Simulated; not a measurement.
# Te2Co4S8, r2SCAN: a self-consistent calculation at fixed positions

Program: an electronic-structure code (development build), plane waves with its own PAW datasets. The cell is a known structure type with other elements put in, then strained and with its atoms displaced. It was generated, and needn't be a real material.

## Input

Lengths are in Å, energies in eV and positions fractional. Keys for the starting density, mixing and convergence are left out.

```yaml
crystal:
  lattice:
    - [0.000879, 5.094779, 5.10065]
    - [5.112527, -0.005643, 5.107172]
    - [5.104606, 5.09338, 0.002278]
  atoms:
    - { symbol: Te, position: [0.166187, 0.129809, 0.056301] }
    - { symbol: Te, position: [0.88867, 0.888811, 0.82713] }
    - { symbol: Co, position: [0.453092, 0.52596, 0.489791] }
    - { symbol: Co, position: [0.969805, 0.5518, 0.492479] }
    - { symbol: Co, position: [0.490296, 0.490665, 0.011113] }
    - { symbol: Co, position: [0.521834, 0.977378, 0.510017] }
    - { symbol: S, position: [0.303066, 0.256046, 0.252819] }
    - { symbol: S, position: [0.292167, 0.729781, 0.751938] }
    - { symbol: S, position: [0.265541, 0.274338, 0.690286] }
    - { symbol: S, position: [0.719905, 0.300638, 0.750622] }
    - { symbol: S, position: [0.713055, 0.27643, 0.242072] }
    - { symbol: S, position: [0.749662, 0.751634, 0.715719] }
    - { symbol: S, position: [0.207707, 0.704634, 0.317459] }
    - { symbol: S, position: [0.783824, 0.728135, 0.257059] }
kpoints:
  mp_grid: { grid: [3, 3, 3], shift: [0.0, 0.0, 0.5] }
magnetization:
  spin_polarized: false
scf:
  occupations: { method: gaussian, width: 0.0115 }
  lower_state_search: "off"
hamiltonian:
  pseudopotentials: { kind: paw }
  xc: r2scan
basis:
  ecutwfc: 500
```

## Result

- Free energy: -41759.8256 eV per cell, -2982.8447 eV per atom (its zero depends on the PAW datasets)
- Energy extrapolated to zero smearing: -41759.8250 eV per cell
- Valence electrons: 148
- k-points at the start of the run: 14
- Spin: not polarised

Electrons near each atom are the smooth valence density's integral over a sphere (radii in Å: Te 1.40, Co 1.39, S 1.32). The spheres may overlap, only waves up to 11 Å⁻¹ are summed, and the values aren't ionic charges.

| Atom | Electrons |
|---|---|
| Te 1 | 14.22 |
| Te 2 | 14.23 |
| Co 3 | 16.64 |
| Co 4 | 17.19 |
| Co 5 | 16.79 |
| Co 6 | 16.58 |
| S 7 | 5.30 |
| S 8 | 5.42 |
| S 9 | 5.62 |
| S 10 | 5.34 |
| S 11 | 5.25 |
| S 12 | 5.64 |
| S 13 | 5.63 |
| S 14 | 5.35 |

Long-wave Fourier components of the smooth valence density, as its integral over the cell times exp(-iG·r), in electrons:

| h k l | d, Å | Re | Im |
|---|---|---|---|
| 0 1 0 | 5.900 | -16.4 | 7.65 |
| 1 1 1 | 5.891 | 19.0 | -7.32 |
| 1 0 0 | 5.890 | -16.5 | -3.04 |
| 0 0 1 | 5.888 | -16.8 | 5.26 |
| 0 1 1 | 5.108 | 1.49 | -7.29 |
| 1 1 0 | 5.103 | -1.87 | 10.6 |
| 1 0 1 | 5.097 | -1.55 | -0.71 |
| 1 2 1 | 3.613 | -20.9 | 3.40 |
| 1 -1 0 | 3.611 | 22.4 | -2.84 |
| 0 1 -1 | 3.608 | 19.7 | -22.6 |
| 1 0 -1 | 3.607 | 17.3 | -9.07 |
| 1 1 2 | 3.606 | -19.6 | -2.25 |
| 2 1 1 | 3.605 | -23.4 | 7.54 |
| 0 2 1 | 3.082 | -34.1 | 5.87 |

This state isn't known to be the ground state.
